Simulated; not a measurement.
# Sn3Pd, a composed functional: a self-consistent calculation at fixed positions

Program: an electronic-structure code (development build), plane waves with its own PAW datasets. The system is an isolated atom, molecule or cluster in a periodic box.

## Input

Lengths are in Å, energies in eV and positions fractional. Keys for the starting density, mixing and convergence are left out.

```yaml
crystal:
  lattice:
    - [13.435522, 0.0, 0.0]
    - [0.0, 15.260513, 0.0]
    - [0.0, 0.0, 15.88432]
  atoms:
    - { symbol: Sn, position: [0.576348771, 0.372987148, 0.641660754] }
    - { symbol: Sn, position: [0.50447866, 0.420165441, 0.358339246] }
    - { symbol: Sn, position: [0.423651229, 0.627012852, 0.560314837] }
    - { symbol: Pd, position: [0.476674287, 0.467542435, 0.517577576], spin: 1 }
kpoints:
  mp_grid: { grid: [1, 1, 1], shift: [0.0, 0.0, 0.0] }
magnetization:
  spin_polarized: true
scf:
  occupations: { method: gaussian, width: 0.0722 }
hamiltonian:
  pseudopotentials: { kind: paw }
  xc: { exchange: { slater: 0.9, b88: 0.1 }, correlation: lyp }
basis:
  ecutwfc: 420
```

## Result

- Free energy: -24323.9602 eV per cell, -6080.9900 eV per atom (its zero depends on the PAW datasets)
- Energy extrapolated to zero smearing: -24323.9389 eV per cell
- Valence electrons: 60
- k-points at the start of the run: 1
- Spin: collinear
- Total spin moment of the cell: about 2.0 μB

Electrons near each atom are the smooth valence density's integral over a sphere (radii in Å: Sn 1.40, Pd 1.40). The spheres may overlap, only waves up to 11 Å⁻¹ are summed, and the values aren't ionic charges. The spin moments are the program's own, from other spheres that don't overlap.

| Atom | Electrons | Spin moment, μB |
|---|---|---|
| Sn 1 | 11.99 | 0.18 |
| Sn 2 | 12.02 | 0.15 |
| Sn 3 | 12.03 | 0.13 |
| Pd 4 | 17.13 | -0.03 |

Long-wave Fourier components of the smooth valence density, as its integral over the cell times exp(-iG·r), in electrons:

| h k l | d, Å | Re | Im |
|---|---|---|---|
| 0 0 1 | 15.884 | -47.5 | 7.00 |
| 0 1 0 | 15.261 | -48.3 | -10.1 |
| 1 0 0 | 13.435 | -54.9 | -2.21 |
| 0 1 1 | 11.005 | 38.1 | 1.23 |
| 0 1 -1 | 11.005 | 39.5 | 8.19 |
| 1 0 1 | 10.258 | 41.7 | -0.94 |
| 1 0 -1 | 10.258 | 45.4 | 9.18 |
| 1 1 0 | 10.084 | 52.9 | 11.9 |
| 1 -1 0 | 10.084 | 36.3 | -7.59 |
| 1 1 1 | 8.514 | -39.8 | -1.46 |
| 1 1 -1 | 8.514 | -44.3 | -15.2 |
| 1 -1 1 | 8.514 | -29.7 | -1.04 |
| 1 -1 -1 | 8.514 | -29.8 | 3.79 |
| 0 0 2 | 7.942 | 20.5 | -12.4 |

This state isn't known to be the ground state.
